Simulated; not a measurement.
# Cu2P2Na4, PBEsol with spin-orbit coupling: a self-consistent calculation at fixed positions

Program: an electronic-structure code (development build), plane waves with its own PAW datasets. The cell matches entry 7221368 of the Crystallography Open Database, at 1.030 times its volume per atom.

## Input

Lengths are in Å, energies in eV and positions fractional. Keys for the starting density, mixing and convergence are left out.

```yaml
crystal:
  lattice:
    - [4.378585, 3.525089, 0.0]
    - [4.378585, -3.525089, 0.0]
    - [0.0, 0.0, -5.353287]
  atoms:
    - { symbol: Cu, position: [0.5, 0.5, 0.0], spin: 1, spin_axis: [0.0, 0.0, -1.0] }
    - { symbol: Cu, position: [0.5, 0.5, 0.5], spin: 1, spin_axis: [0.0, 0.0, -1.0] }
    - { symbol: P, position: [0.2405, 0.7595, 0.75] }
    - { symbol: P, position: [0.7595, 0.2405, 0.25] }
    - { symbol: Na, position: [0.6861, 0.9685, 0.75] }
    - { symbol: Na, position: [0.3139, 0.0315, 0.25] }
    - { symbol: Na, position: [0.9685, 0.6861, 0.25] }
    - { symbol: Na, position: [0.0315, 0.3139, 0.75] }
kpoints:
  mp_grid: { grid: [4, 4, 4], shift: [0.0, 0.0, 0.5] }
magnetization:
  noncollinear: true
  spin_orbit: true
scf:
  occupations: { method: gaussian, width: 0.0564 }
hamiltonian:
  pseudopotentials: { kind: paw_fr }
  xc: pbesol
basis:
  ecutwfc: 420
```

## Result

- Free energy: -20564.6107 eV per cell, -2570.5763 eV per atom (its zero depends on the PAW datasets)
- Energy extrapolated to zero smearing: -20564.6107 eV per cell
- Valence electrons: 84
- k-points at the start of the run: 14
- Spin: spinor wavefunctions, with every site's spin moment under 0.01 μB

Electrons near each atom are the smooth valence density's integral over a sphere (radii in Å: Cu 1.40, P 1.39, Na 1.40). The spheres may overlap, only waves up to 11 Å⁻¹ are summed, and the values aren't ionic charges.

| Atom | Electrons |
|---|---|
| Cu 1 | 18.64 |
| Cu 2 | 18.64 |
| P 3 | 4.50 |
| P 4 | 4.50 |
| Na 5 | 8.28 |
| Na 6 | 8.28 |
| Na 7 | 8.28 |
| Na 8 | 8.28 |

Long-wave Fourier components of the smooth valence density, as its integral over the cell times exp(-iG·r), in electrons:

| h k l | d, Å | Re | Im |
|---|---|---|---|
| 0 1 0 | 5.492 | -24.9 | 0.00 |
| 1 0 0 | 5.492 | -24.9 | 0.00 |
| 1 1 0 | 4.379 | 22.7 | 0.00 |
| 0 1 1 | 3.833 | 4.94 | 0.00 |
| 0 1 -1 | 3.833 | -4.94 | 0.00 |
| 1 0 1 | 3.833 | -4.94 | 0.00 |
| 1 0 -1 | 3.833 | 4.94 | 0.00 |
| 1 -1 0 | 3.525 | 20.3 | 0.00 |
| 1 -1 1 | 2.944 | -25.4 | 0.00 |
| 1 -1 -1 | 2.944 | 25.4 | 0.00 |
| 0 2 0 | 2.746 | 28.1 | 0.00 |
| 2 0 0 | 2.746 | 28.1 | 0.00 |
| 1 2 0 | 2.697 | -43.4 | 0.00 |
| 2 1 0 | 2.697 | -43.4 | 0.00 |

This state isn't known to be the ground state.
